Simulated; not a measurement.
# Ir2V2, PBE: a self-consistent calculation at fixed positions

Program: an electronic-structure code (development build), plane waves with its own PAW datasets. The cell matches entry 2310908 of the Crystallography Open Database, at 0.977 times its volume per atom.

## Input

Lengths are in Å, energies in eV and positions fractional. Keys for the starting density, mixing and convergence are left out.

```yaml
crystal:
  lattice:
    - [3.857008, 0.0, 0.0]
    - [0.0, 3.857008, 0.0]
    - [0.0, 0.0, 3.622829]
  atoms:
    - { symbol: Ir, position: [0.0, 0.0, 0.0] }
    - { symbol: V, position: [0.0, 0.5, 0.5] }
    - { symbol: V, position: [0.5, 0.0, 0.5] }
    - { symbol: Ir, position: [0.5, 0.5, 0.0] }
kpoints:
  mp_grid: { grid: [5, 5, 5], shift: [0.5, 0.5, 0.0] }
magnetization:
  spin_polarized: false
scf:
  occupations: { method: cold, width: 0.1102 }
  lower_state_search: "off"
hamiltonian:
  pseudopotentials: { kind: paw }
  xc: pbe
basis:
  ecutwfc: 420
```

## Result

- Free energy: -29697.4184 eV per cell, -7424.3546 eV per atom (its zero depends on the PAW datasets)
- Energy extrapolated to zero smearing: -29697.4214 eV per cell
- Valence electrons: 60
- k-points at the start of the run: 18
- Spin: not polarised

Electrons near each atom are the smooth valence density's integral over a sphere (radii in Å: Ir 1.40, V 1.40). The spheres may overlap, only waves up to 11 Å⁻¹ are summed, and the values aren't ionic charges.

| Atom | Electrons |
|---|---|
| Ir 1 | 16.29 |
| V 2 | 12.61 |
| V 3 | 12.61 |
| Ir 4 | 16.29 |

Long-wave Fourier components of the smooth valence density, as its integral over the cell times exp(-iG·r), in electrons:

| h k l | d, Å | Re | Im |
|---|---|---|---|
| 0 0 1 | 3.623 | 4.42 | 0.00 |
| 1 1 0 | 2.727 | 2.51 | 0.00 |
| 1 -1 0 | 2.727 | 2.51 | 0.00 |
| 1 1 1 | 2.179 | 25.5 | 0.00 |
| 1 1 -1 | 2.179 | 25.5 | 0.00 |
| 1 -1 1 | 2.179 | 25.5 | 0.00 |
| 1 -1 -1 | 2.179 | 25.5 | 0.00 |
| 0 2 0 | 1.929 | 21.3 | 0.00 |
| 2 0 0 | 1.929 | 21.3 | 0.00 |
| 0 0 2 | 1.811 | 19.2 | 0.00 |
| 0 2 1 | 1.702 | -1.05 | 0.00 |
| 0 2 -1 | 1.702 | -1.05 | 0.00 |
| 2 0 1 | 1.702 | -1.05 | 0.00 |
| 2 0 -1 | 1.702 | -1.05 | 0.00 |

This state isn't known to be the ground state.
